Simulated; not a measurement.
# Na2, PBE: a self-consistent calculation at fixed positions

Program: an electronic-structure code (development build), plane waves with its own PAW datasets. The cell is a known structure type with other elements put in, then strained and with its atoms displaced. It was generated, and needn't be a real material.

## Input

Lengths are in Å, energies in eV and positions fractional. Keys for the starting density, mixing and convergence are left out.

```yaml
crystal:
  lattice:
    - [1.60159, 3.022256, -0.10517]
    - [-1.557641, 2.996881, -0.040716]
    - [-0.101356, -0.132449, 5.253214]
  atoms:
    - { symbol: Na, position: [0.345417, 0.364468, 0.226909] }
    - { symbol: Na, position: [0.577953, 0.727467, 0.708874] }
kpoints:
  mp_grid: { grid: [6, 6, 4], shift: [0.5, 0.0, 0.0] }
magnetization:
  spin_polarized: false
scf:
  occupations: { method: fermi_dirac }
  lower_state_search: "off"
hamiltonian:
  pseudopotentials: { kind: paw }
  xc: pbe
basis:
  ecutwfc: 420
```

## Result

- Free energy: -2972.4766 eV per cell, -1486.2383 eV per atom (its zero depends on the PAW datasets)
- Energy extrapolated to zero smearing: -2972.4645 eV per cell
- Valence electrons: 18
- k-points at the start of the run: 72
- Spin: not polarised

Electrons near each atom are the smooth valence density's integral over a sphere (radii in Å: Na 1.40). The spheres may overlap, only waves up to 11 Å⁻¹ are summed, and the values aren't ionic charges.

| Atom | Electrons |
|---|---|
| Na 1 | 8.35 |
| Na 2 | 8.35 |

Long-wave Fourier components of the smooth valence density, as its integral over the cell times exp(-iG·r), in electrons:

| h k l | d, Å | Re | Im |
|---|---|---|---|
| 0 0 1 | 5.245 | -0.88 | -0.18 |
| 1 1 0 | 3.006 | -3.90 | 0.19 |
| 1 0 0 | 2.811 | -9.31 | -2.28 |
| 0 1 0 | 2.780 | -5.12 | 1.52 |
| 1 1 -1 | 2.665 | -11.4 | 2.91 |
| 0 0 2 | 2.623 | -11.4 | -4.87 |
| 1 1 1 | 2.555 | 11.8 | 1.83 |
| 1 0 -1 | 2.540 | 8.71 | 0.34 |
| 0 1 1 | 2.468 | -10.7 | 0.93 |
| 0 1 -1 | 2.444 | 9.92 | -5.30 |
| 1 0 1 | 2.420 | -6.78 | -3.21 |
| 1 1 -2 | 2.026 | 3.89 | -1.89 |
| 1 0 -2 | 1.976 | 6.93 | -1.14 |
| 1 1 2 | 1.930 | 1.81 | 0.67 |

This state isn't known to be the ground state.
